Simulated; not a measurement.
# Ga2Pd2, PBE: a self-consistent calculation at fixed positions

Program: an electronic-structure code (development build), plane waves with its own PAW datasets. The cell is a known structure type with other elements put in, then strained and with its atoms displaced. It was generated, and needn't be a real material.

## Input

Lengths are in Å, energies in eV and positions fractional. Keys for the starting density, mixing and convergence are left out.

```yaml
crystal:
  lattice:
    - [1.598422, 3.063757, -0.04697]
    - [-1.850905, 3.209528, -0.065674]
    - [0.030424, -0.105789, 5.647824]
  atoms:
    - { symbol: Ga, position: [0.664304, 0.691437, 0.990348] }
    - { symbol: Ga, position: [0.34936, 0.309583, 0.51603] }
    - { symbol: Pd, position: [0.646153, 0.685483, 0.409479] }
    - { symbol: Pd, position: [0.350136, 0.345523, 0.871498] }
kpoints:
  mp_grid: { grid: [6, 6, 3], shift: [0.0, 0.5, 0.0] }
magnetization:
  spin_polarized: false
scf:
  occupations: { method: fermi_dirac }
  lower_state_search: "off"
hamiltonian:
  pseudopotentials: { kind: paw }
  xc: pbe
basis:
  ecutwfc: 420
```

## Result

- Free energy: -21506.7697 eV per cell, -5376.6924 eV per atom (its zero depends on the PAW datasets)
- Energy extrapolated to zero smearing: -21506.7468 eV per cell
- Valence electrons: 62
- k-points at the start of the run: 54
- Spin: not polarised

Electrons near each atom are the smooth valence density's integral over a sphere (radii in Å: Ga 1.40, Pd 1.40). The spheres may overlap, only waves up to 11 Å⁻¹ are summed, and the values aren't ionic charges.

| Atom | Electrons |
|---|---|
| Ga 1 | 13.22 |
| Ga 2 | 14.02 |
| Pd 3 | 18.06 |
| Pd 4 | 18.31 |

Long-wave Fourier components of the smooth valence density, as the integral over the cell of the density times exp(-iG·r), in electrons:

| h k l | d, Å | Re | Im |
|---|---|---|---|
| 0 0 1 | 5.645 | -2.35 | 4.74 |
| 1 1 0 | 3.127 | -20.7 | 1.37 |
| 0 1 0 | 3.125 | -18.2 | 1.15 |
| 1 0 0 | 2.915 | -23.4 | 0.25 |
| 0 0 2 | 2.822 | 21.5 | 20.4 |
| 1 1 -1 | 2.778 | 14.2 | 1.60 |
| 0 1 -1 | 2.764 | -12.8 | 4.11 |
| 0 1 1 | 2.704 | 11.4 | -1.08 |
| 1 1 1 | 2.695 | -11.2 | 0.32 |
| 1 0 -1 | 2.600 | -8.97 | 3.05 |
| 1 0 1 | 2.580 | 12.2 | -0.45 |
| 1 1 -2 | 2.134 | -10.6 | 3.11 |
| 0 1 -2 | 2.122 | -4.05 | 10.8 |
| 0 1 2 | 2.068 | -8.40 | -3.56 |

This state isn't known to be the ground state.
